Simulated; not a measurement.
# BiK2CaF6, a composed functional: a self-consistent calculation at fixed positions

Program: an electronic-structure code (development build), plane waves with its own PAW datasets. The cell is a known structure type with other elements put in, at an estimated volume. It was generated, and needn't be a real material.

## Input

Lengths are in Å, energies in eV and positions fractional. Keys for the starting density, mixing and convergence are left out.

```yaml
crystal:
  lattice:
    - [0.0, 4.475481, 4.475481]
    - [4.475481, 0.0, 4.475481]
    - [4.475481, 4.475481, 0.0]
  atoms:
    - { symbol: Bi, position: [0.0, 0.0, 0.0] }
    - { symbol: K, position: [0.25, 0.25, 0.25] }
    - { symbol: K, position: [0.75, 0.75, 0.75] }
    - { symbol: Ca, position: [0.5, 0.5, 0.5] }
    - { symbol: F, position: [0.76, 0.24, 0.24] }
    - { symbol: F, position: [0.24, 0.76, 0.24] }
    - { symbol: F, position: [0.24, 0.76, 0.76] }
    - { symbol: F, position: [0.76, 0.24, 0.76] }
    - { symbol: F, position: [0.24, 0.24, 0.76] }
    - { symbol: F, position: [0.76, 0.76, 0.24] }
kpoints:
  mp_grid: { grid: [4, 4, 4], shift: [0.0, 0.0, 0.0] }
magnetization:
  spin_polarized: false
scf:
  occupations: { method: tetrahedron }
  lower_state_search: "off"
hamiltonian:
  pseudopotentials: { kind: paw }
  xc: { exchange: { b88: 0.56, rpw86: 0.44 }, correlation: pbe }
basis:
  ecutwfc: 420
```

## Result

- Free energy: -22264.8817 eV per cell, -2226.4882 eV per atom (its zero depends on the PAW datasets)
- Valence electrons: 85
- k-points at the start of the run: 8
- Spin: not polarised

Electrons near each atom are the smooth valence density's integral over a sphere (radii in Å: Bi 1.40, K 1.40, Ca 1.40, F 0.96). The spheres may overlap, only waves up to 11 Å⁻¹ are summed, and the values aren't ionic charges.

| Atom | Electrons |
|---|---|
| Bi 1 | 12.99 |
| K 2 | 7.82 |
| K 3 | 7.82 |
| Ca 4 | 8.51 |
| F 5 | 6.73 |
| F 6 | 6.73 |
| F 7 | 6.73 |
| F 8 | 6.73 |
| F 9 | 6.73 |
| F 10 | 6.73 |

Long-wave Fourier components of the smooth valence density, as its integral over the cell times exp(-iG·r), in electrons:

| h k l | d, Å | Re | Im |
|---|---|---|---|
| 0 0 1 | 5.168 | 6.21 | 0.00 |
| 0 1 0 | 5.168 | 6.21 | 0.00 |
| 1 0 0 | 5.168 | 6.21 | 0.00 |
| 1 1 1 | 5.168 | 6.21 | 0.00 |
| 0 1 1 | 4.476 | 17.6 | 0.00 |
| 1 0 1 | 4.476 | 17.6 | 0.00 |
| 1 1 0 | 4.476 | 17.6 | 0.00 |
| 0 1 -1 | 3.165 | 13.5 | 0.00 |
| 1 0 -1 | 3.165 | 13.5 | 0.00 |
| 1 1 2 | 3.165 | 13.5 | 0.00 |
| 1 2 1 | 3.165 | 13.5 | 0.00 |
| 1 -1 0 | 3.165 | 13.5 | 0.00 |
| 2 1 1 | 3.165 | 13.5 | 0.00 |
| 1 1 -1 | 2.699 | 1.24 | 0.00 |

This state isn't known to be the ground state.
